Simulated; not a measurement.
# Pr3Tl, PBE +U: a self-consistent calculation at fixed positions

Program: an electronic-structure code (development build), plane waves with its own PAW datasets. The cell matches entry 1537799 of the Crystallography Open Database, at 1.044 times its volume per atom.

## Input

Lengths are in Å, energies in eV and positions fractional. Keys for the starting density, mixing and convergence are left out.

```yaml
crystal:
  lattice:
    - [4.99746831, 0.0, 0.0]
    - [0.0, 4.99746831, 0.0]
    - [0.0, 0.0, 4.99746831]
  atoms:
    - { symbol: Pr, position: [0.0, 0.5, 0.5], spin: 2.0 }
    - { symbol: Pr, position: [0.5, 0.0, 0.5], spin: 2.0 }
    - { symbol: Pr, position: [0.5, 0.5, 0.0], spin: 2.0 }
    - { symbol: Tl, position: [0.0, 0.0, 0.0] }
kpoints:
  mp_grid: { grid: [4, 4, 4], shift: [0.5, 0.5, 0.5] }
magnetization:
  spin_polarized: true
scf:
  occupations: { method: fermi_dirac }
hamiltonian:
  pseudopotentials: { kind: paw }
  xc: pbe
  hubbard:
    projectors: all-electron-ortho-atomic
    sites: [{ species: Pr, l: f, u: 8.02, j: 0.49 }]
basis:
  ecutwfc: 420
```

## Result

- Free energy: -32247.3507 eV per cell, -8061.8377 eV per atom (its zero depends on the PAW datasets)
- Energy extrapolated to zero smearing: -32247.2803 eV per cell
- Valence electrons: 52
- k-points at the start of the run: 32 (the crystal's symmetry wasn't imposed)
- Spin: collinear
- Total spin moment of the cell: about 7.2 μB

Electrons near each atom are the smooth valence density's integral over a sphere (radii in Å: Pr 1.40, Tl 1.40). The spheres may overlap, only waves up to 11 Å⁻¹ are summed, and the values aren't ionic charges. The spin moments are the program's own, from other spheres that don't overlap.

| Atom | Electrons | Spin moment, μB |
|---|---|---|
| Pr 1 | 10.44 | 2.28 |
| Pr 2 | 10.45 | 2.26 |
| Pr 3 | 10.45 | 2.24 |
| Tl 4 | 11.37 | -0.02 |

Long-wave Fourier components of the smooth valence density, as its integral over the cell times exp(-iG·r), in electrons:

| h k l | d, Å | Re | Im |
|---|---|---|---|
| 0 0 1 | 4.997 | 0.96 | 0.00 |
| 0 1 0 | 4.997 | 0.95 | 0.00 |
| 1 0 0 | 4.997 | 0.95 | 0.00 |
| 0 1 1 | 3.534 | 1.37 | 0.00 |
| 0 1 -1 | 3.534 | 1.37 | 0.00 |
| 1 0 1 | 3.534 | 1.37 | 0.00 |
| 1 0 -1 | 3.534 | 1.36 | 0.00 |
| 1 1 0 | 3.534 | 1.37 | 0.00 |
| 1 -1 0 | 3.534 | 1.35 | 0.00 |
| 1 1 1 | 2.885 | 22.2 | 0.00 |
| 1 1 -1 | 2.885 | 22.2 | 0.00 |
| 1 -1 1 | 2.885 | 22.2 | 0.00 |
| 1 -1 -1 | 2.885 | 22.2 | 0.00 |
| 0 0 2 | 2.499 | 17.8 | 0.00 |

This state isn't known to be the ground state. An open f shell has many self-consistent states, and a run often ends in a higher one.
